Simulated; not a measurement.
# TaCuN2, r2SCAN0: a self-consistent calculation at fixed positions

Program: an electronic-structure code (development build), plane waves with its own PAW datasets. The cell matches entry 4030363 of the Crystallography Open Database, at 0.981 times its volume per atom.

## Input

Lengths are in Å, energies in eV and positions fractional. Keys for the starting density, mixing and convergence are left out.

```yaml
crystal:
  lattice:
    - [3.116264, 0.0, 0.0]
    - [-1.558132, 2.698768, 0.0]
    - [0.0, -1.799175, 5.776088]
  atoms:
    - { symbol: Ta, position: [0.5, 0.0, 0.5], spin: 0.0 }
    - { symbol: Cu, position: [0.0, 0.0, 0.0], spin: 1.0 }
    - { symbol: "N", position: [0.119, 0.238, 0.357], spin: 0.0 }
    - { symbol: "N", position: [0.881, 0.762, 0.643], spin: 0.0 }
kpoints:
  mp_grid: { grid: [4, 4, 2], shift: [0, 0, 0] }
magnetization:
  spin_polarized: true
scf:
  occupations: { method: fermi_dirac }
hamiltonian:
  pseudopotentials: { kind: paw }
  xc: r2scan0
basis:
  ecutwfc: 500
```

## Result

The hybrid ran on the mesh above. Its free energy and density were then corrected to a 7×7×3 mesh, by adding the change that an r2SCAN run showed between the two meshes.

- Free energy: -17339.4542 eV per cell, -4334.8635 eV per atom (its zero depends on the PAW datasets)
- Valence electrons: 42
- k-points at the start of the run: 14
- Spin: collinear, with every site's spin moment under 0.01 μB

Electrons near each atom are the smooth valence density's integral over a sphere (radii in Å: Ta 1.40, Cu 1.40, N 1.02). The spheres may overlap, only waves up to 11 Å⁻¹ are summed, and the values aren't ionic charges.

| Atom | Electrons |
|---|---|
| Ta 1 | 12.24 |
| Cu 2 | 18.45 |
| N 3 | 5.31 |
| N 4 | 5.31 |

Long-wave Fourier components of the smooth valence density, as its integral over the cell times exp(-iG·r), in electrons:

| h k l | d, Å | Re | Im |
|---|---|---|---|
| 0 0 1 | 5.776 | 1.36 | 0.00 |
| 0 0 2 | 2.888 | 19.0 | 0.00 |
| 0 1 -1 | 2.667 | 13.0 | 0.00 |
| 1 0 0 | 2.667 | 13.0 | 0.00 |
| 1 -1 0 | 2.667 | 13.0 | 0.00 |
| 0 1 0 | 2.577 | 19.3 | 0.00 |
| 1 0 -1 | 2.577 | 19.3 | 0.00 |
| 1 -1 1 | 2.577 | 19.3 | 0.00 |
| 0 1 -2 | 2.291 | 11.9 | 0.00 |
| 1 0 1 | 2.291 | 11.9 | 0.00 |
| 1 -1 -1 | 2.291 | 11.9 | 0.00 |
| 0 1 1 | 2.129 | 4.15 | 0.00 |
| 1 0 -2 | 2.129 | 4.15 | 0.00 |
| 1 -1 2 | 2.129 | 4.15 | 0.00 |

This state isn't known to be the ground state.
